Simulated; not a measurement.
# CrS, PBE +U: a self-consistent calculation at fixed positions

Program: an electronic-structure code (development build), plane waves with its own PAW datasets. The cell is a known structure type with other elements put in, at an estimated volume. It was generated, and needn't be a real material.

## Input

Lengths are in Å, energies in eV and positions fractional. Keys for the starting density, mixing and convergence are left out.

```yaml
crystal:
  lattice:
    - [0.0, 2.8392593, 2.8392593]
    - [2.8392593, 0.0, 2.8392593]
    - [2.8392593, 2.8392593, 0.0]
  atoms:
    - { symbol: Cr, position: [0.0, 0.0, 0.0], spin: 4.0 }
    - { symbol: S, position: [0.25, 0.25, 0.25] }
kpoints:
  mp_grid: { grid: [6, 6, 6], shift: [0.0, 0.0, 0.0] }
magnetization:
  spin_polarized: true
scf:
  occupations: { method: fermi_dirac, width: 0.0956 }
hamiltonian:
  pseudopotentials: { kind: paw }
  xc: pbe
  hubbard:
    projectors: all-electron-ortho-atomic
    sites: [{ species: Cr, l: d, u_eff: 4.49 }]
basis:
  ecutwfc: 420
```

## Result

- Free energy: -4278.6614 eV per cell, -2139.3307 eV per atom (its zero depends on the PAW datasets)
- Energy extrapolated to zero smearing: -4278.6444 eV per cell
- Valence electrons: 20
- k-points at the start of the run: 16
- Spin: collinear
- Total spin moment of the cell: about 4.0 μB

Electrons near each atom are the smooth valence density's integral over a sphere (radii in Å: Cr 1.40, S 1.32). The spheres may overlap, only waves up to 11 Å⁻¹ are summed, and the values aren't ionic charges. The spin moments are the program's own, from other spheres that don't overlap.

| Atom | Electrons | Spin moment, μB |
|---|---|---|
| Cr 1 | 13.05 | 3.67 |
| S 2 | 5.39 | -0.31 |

Eigenvalues of the Hubbard occupation matrices (spin up; spin down):

- Cr 1 3d: 0.86 0.86 0.86 0.97 0.97; 0.03 0.03 0.06 0.06 0.06

Long-wave Fourier components of the smooth valence density, as the integral over the cell of the density times exp(-iG·r), in electrons:

| h k l | d, Å | Re | Im |
|---|---|---|---|
| 0 0 1 | 3.279 | 9.88 | -3.05 |
| 0 1 0 | 3.279 | 9.88 | -3.05 |
| 1 0 0 | 3.279 | 9.88 | -3.05 |
| 1 1 1 | 3.279 | 9.88 | 3.05 |
| 0 1 1 | 2.839 | 6.70 | 0.00 |
| 1 0 1 | 2.839 | 6.70 | 0.00 |
| 1 1 0 | 2.839 | 6.70 | 0.00 |
| 0 1 -1 | 2.008 | 7.57 | 0.00 |
| 1 0 -1 | 2.008 | 7.57 | 0.00 |
| 1 1 2 | 2.008 | 7.57 | 0.00 |
| 1 2 1 | 2.008 | 7.57 | 0.00 |
| 1 -1 0 | 2.008 | 7.57 | 0.00 |
| 2 1 1 | 2.008 | 7.57 | 0.00 |
| 0 1 2 | 1.712 | 5.56 | 0.23 |

This state isn't known to be the ground state.
